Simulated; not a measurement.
# YSi2Pt2, a composed functional: a self-consistent calculation at fixed positions

Program: an electronic-structure code (development build), plane waves with its own PAW datasets. The cell matches entry 1538208 of the Crystallography Open Database, at 1.005 times its volume per atom.

## Input

Lengths are in Å, energies in eV and positions fractional. Keys for the starting density, mixing and convergence are left out.

```yaml
crystal:
  lattice:
    - [0.0, 4.166622, 0.0]
    - [4.166622, 0.0, 0.0]
    - [2.083311, 2.083311, -4.913841]
  atoms:
    - { symbol: "Y", position: [0.0, 0.0, 0.0] }
    - { symbol: Si, position: [0.375, 0.375, 0.25] }
    - { symbol: Si, position: [0.625, 0.625, 0.75] }
    - { symbol: Pt, position: [0.75, 0.25, 0.5] }
    - { symbol: Pt, position: [0.25, 0.75, 0.5] }
kpoints:
  mp_grid: { grid: [5, 5, 4], shift: [0.0, 0.0, 0.0] }
magnetization:
  spin_polarized: false
scf:
  occupations: { method: fermi_dirac }
  lower_state_search: "off"
hamiltonian:
  pseudopotentials: { kind: paw }
  xc:
    exchange: { pbe: { weight: 1.0, kappa: 0.642, mu: 0.205 } }
    correlation: pbe
basis:
  ecutwfc: 420
```

## Result

- Free energy: -30095.3077 eV per cell, -6019.0615 eV per atom (its zero depends on the PAW datasets)
- Energy extrapolated to zero smearing: -30095.2669 eV per cell
- Valence electrons: 55
- k-points at the start of the run: 33
- Spin: not polarised

Electrons near each atom are the smooth valence density's integral over a sphere (radii in Å: Y 1.40, Si 1.40, Pt 1.40). The spheres may overlap, only waves up to 11 Å⁻¹ are summed, and the values aren't ionic charges.

| Atom | Electrons |
|---|---|
| Y 1 | 8.84 |
| Si 2 | 3.89 |
| Si 3 | 3.89 |
| Pt 4 | 17.31 |
| Pt 5 | 17.31 |

Long-wave Fourier components of the smooth valence density, as its integral over the cell times exp(-iG·r), in electrons:

| h k l | d, Å | Re | Im |
|---|---|---|---|
| 0 0 1 | 4.914 | -21.5 | 0.00 |
| 0 1 0 | 3.836 | 4.06 | 0.00 |
| 0 1 1 | 3.836 | 4.06 | 0.00 |
| 1 0 0 | 3.836 | 4.06 | 0.00 |
| 1 0 1 | 3.836 | 4.06 | 0.00 |
| 1 1 1 | 2.946 | -14.3 | 0.00 |
| 1 -1 0 | 2.946 | -14.3 | 0.00 |
| 0 1 2 | 2.575 | 5.13 | 0.00 |
| 0 1 -1 | 2.575 | 5.13 | 0.00 |
| 1 0 2 | 2.575 | 5.13 | 0.00 |
| 1 0 -1 | 2.575 | 5.13 | 0.00 |
| 1 1 0 | 2.527 | 22.2 | 0.00 |
| 1 1 2 | 2.527 | 22.2 | 0.00 |
| 1 -1 1 | 2.527 | 22.2 | 0.00 |

This state isn't known to be the ground state.
